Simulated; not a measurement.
# K2Al2Si2O8, a composed functional: a self-consistent calculation at fixed positions

Program: an electronic-structure code (development build), plane waves with its own PAW datasets. The cell is disordered. It was generated, and needn't be a real material.

## Input

Lengths are in Å, energies in eV and positions fractional. Keys for the starting density, mixing and convergence are left out.

```yaml
crystal:
  lattice:
    - [6.29827, -0.255433, 0.446696]
    - [-0.078652, 5.84184, -0.778504]
    - [-0.358479, 0.894124, 5.541906]
  atoms:
    - { symbol: K, position: [0.137769, 0.371112, 0.920835] }
    - { symbol: K, position: [0.320209, 0.023103, 0.434702] }
    - { symbol: Al, position: [0.633927, 0.78674, 0.091091] }
    - { symbol: Al, position: [0.781711, 0.139696, 0.612174] }
    - { symbol: Si, position: [0.234807, 0.521877, 0.416493] }
    - { symbol: Si, position: [0.611806, 0.455608, 0.384473] }
    - { symbol: O, position: [0.710398, 0.50546, 0.748238] }
    - { symbol: O, position: [0.99489, 0.797386, 0.04792] }
    - { symbol: O, position: [0.323512, 0.816673, 0.899651] }
    - { symbol: O, position: [0.472792, 0.093607, 0.972296] }
    - { symbol: O, position: [0.90556, 0.834764, 0.448699] }
    - { symbol: O, position: [0.918886, 0.093892, 0.253555] }
    - { symbol: O, position: [0.924377, 0.573596, 0.278465] }
    - { symbol: O, position: [0.83804, 0.79746, 0.768382] }
kpoints:
  mp_grid: { grid: [3, 3, 3], shift: [0.5, 0.0, 0.0] }
magnetization:
  spin_polarized: false
scf:
  occupations: { method: fermi_dirac, width: 0.1171 }
  lower_state_search: "off"
hamiltonian:
  pseudopotentials: { kind: paw }
  xc:
    exchange: { pbe: { weight: 1.0, kappa: 1.031, mu: 0.1286 } }
    correlation: { pbe: { weight: 1.0, beta: 0.0864 } }
basis:
  ecutwfc: 420
```

## Result

- Free energy: -9759.9836 eV per cell, -697.1417 eV per atom (its zero depends on the PAW datasets)
- Energy extrapolated to zero smearing: -9759.8239 eV per cell
- Valence electrons: 80
- k-points at the start of the run: 14
- Spin: not polarised

Electrons near each atom are the smooth valence density's integral over a sphere (radii in Å: K 1.40, Al 1.40, Si 1.40, O 0.95). The spheres may overlap, only waves up to 11 Å⁻¹ are summed, and the values aren't ionic charges.

| Atom | Electrons |
|---|---|
| K 1 | 7.90 |
| K 2 | 7.94 |
| Al 3 | 1.85 |
| Al 4 | 1.85 |
| Si 5 | 2.95 |
| Si 6 | 3.22 |
| O 7 | 5.39 |
| O 8 | 5.30 |
| O 9 | 5.32 |
| O 10 | 5.35 |
| O 11 | 5.35 |
| O 12 | 5.36 |
| O 13 | 5.44 |
| O 14 | 5.37 |

Long-wave Fourier components of the smooth valence density, as the integral over the cell of the density times exp(-iG·r), in electrons:

| h k l | d, Å | Re | Im |
|---|---|---|---|
| 1 0 0 | 6.307 | 12.3 | 2.42 |
| 0 1 0 | 5.880 | 5.40 | 10.3 |
| 0 0 1 | 5.623 | 5.02 | -1.50 |
| 1 -1 0 | 4.442 | 2.42 | -13.9 |
| 1 0 1 | 4.200 | -1.21 | -13.6 |
| 1 0 -1 | 4.194 | 0.83 | 2.58 |
| 1 1 0 | 4.172 | -10.4 | 2.53 |
| 0 1 1 | 4.122 | -3.53 | -4.67 |
| 0 1 -1 | 4.008 | 1.44 | 5.07 |
| 1 -1 -1 | 3.521 | -6.34 | 3.66 |
| 1 -1 1 | 3.452 | -6.57 | 5.91 |
| 1 1 1 | 3.385 | -0.92 | -0.36 |
| 1 1 -1 | 3.317 | -6.97 | 5.57 |
| 2 0 0 | 3.153 | 1.16 | 16.1 |

This state isn't known to be the ground state.
